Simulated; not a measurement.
# P2Cs2H4O8, r2SCAN: a self-consistent calculation at fixed positions

Program: an electronic-structure code (development build), plane waves with its own PAW datasets. The cell is a known structure type with other elements put in, at an estimated volume, with no exact symmetry. It was generated, and needn't be a real material.

## Input

Lengths are in Å, energies in eV and positions fractional. Keys for the starting density, mixing and convergence are left out.

```yaml
crystal:
  lattice:
    - [6.29549002, 0.01136202, 4.4021593]
    - [0.00814204, 6.3198306, 0.00444999]
    - [-1.71813636, 0.00119176, 4.54151619]
  atoms:
    - { symbol: P, position: [0.242565, 0.759507, 0.273922] }
    - { symbol: P, position: [0.751831, 0.262284, 0.703551] }
    - { symbol: Cs, position: [0.252261, 0.229844, 0.782344] }
    - { symbol: Cs, position: [0.733735, 0.748921, 0.214472] }
    - { symbol: H, position: [0.418745, 0.751063, 0.771837] }
    - { symbol: H, position: [0.583473, 0.224611, 0.201869] }
    - { symbol: O, position: [0.403079, 0.750651, 0.995227] }
    - { symbol: O, position: [0.594688, 0.246801, 0.02817] }
    - { symbol: O, position: [0.335852, 0.743343, 0.536021] }
    - { symbol: O, position: [0.663147, 0.251894, 0.465291] }
    - { symbol: H, position: [0.99502, 0.490699, 0.477965] }
    - { symbol: H, position: [0.005968, 0.001643, 0.506755] }
    - { symbol: O, position: [0.135622, 0.535844, 0.27296] }
    - { symbol: O, position: [0.872774, 0.057741, 0.698889] }
    - { symbol: O, position: [0.859874, 0.457167, 0.739952] }
    - { symbol: O, position: [0.129839, 0.951646, 0.296295] }
kpoints:
  mp_grid: { grid: [3, 3, 4], shift: [0.5, 0.5, 0.5] }
magnetization:
  spin_polarized: false
scf:
  occupations: { method: fermi_dirac }
  lower_state_search: "off"
hamiltonian:
  pseudopotentials: { kind: paw }
  xc: r2scan
basis:
  ecutwfc: 500
```

## Result

- Free energy: -17509.6971 eV per cell, -1094.3561 eV per atom (its zero depends on the PAW datasets)
- Energy extrapolated to zero smearing: -17509.6971 eV per cell
- Valence electrons: 80
- k-points at the start of the run: 18
- Spin: not polarised

Electrons near each atom are the smooth valence density's integral over a sphere (radii in Å: P 1.39, Cs 1.40, H 0.66, O 0.95). The spheres may overlap, only waves up to 11 Å⁻¹ are summed, and the values aren't ionic charges.

| Atom | Electrons |
|---|---|
| P 1 | 8.97 |
| P 2 | 9.06 |
| Cs 3 | 6.70 |
| Cs 4 | 6.70 |
| H 5 | 0.84 |
| H 6 | 1.46 |
| O 7 | 5.98 |
| O 8 | 6.07 |
| O 9 | 5.85 |
| O 10 | 5.96 |
| H 11 | 0.57 |
| H 12 | 0.71 |
| O 13 | 5.82 |
| O 14 | 5.91 |
| O 15 | 5.91 |
| O 16 | 6.02 |

Long-wave Fourier components of the smooth valence density, as its integral over the cell times exp(-iG·r), in electrons:

| h k l | d, Å | Re | Im |
|---|---|---|---|
| 1 0 0 | 7.446 | -0.47 | -0.05 |
| 0 1 0 | 6.320 | 0.39 | -0.60 |
| 1 1 0 | 4.825 | 15.9 | -1.79 |
| 1 -1 0 | 4.811 | -15.4 | -0.40 |
| 0 0 1 | 4.706 | -4.22 | -0.85 |
| 1 0 1 | 4.511 | -15.3 | 0.86 |
| 0 1 -1 | 3.775 | -15.4 | 0.24 |
| 0 1 1 | 3.774 | 12.7 | 0.59 |
| 2 0 0 | 3.723 | -14.3 | -0.89 |
| 1 1 1 | 3.674 | -0.22 | -0.21 |
| 1 -1 1 | 3.669 | -0.28 | -0.18 |
| 1 0 -1 | 3.599 | 0.07 | -0.85 |
| 2 0 1 | 3.348 | -16.8 | -0.37 |
| 2 1 0 | 3.212 | -10.9 | -0.43 |

This state isn't known to be the ground state.
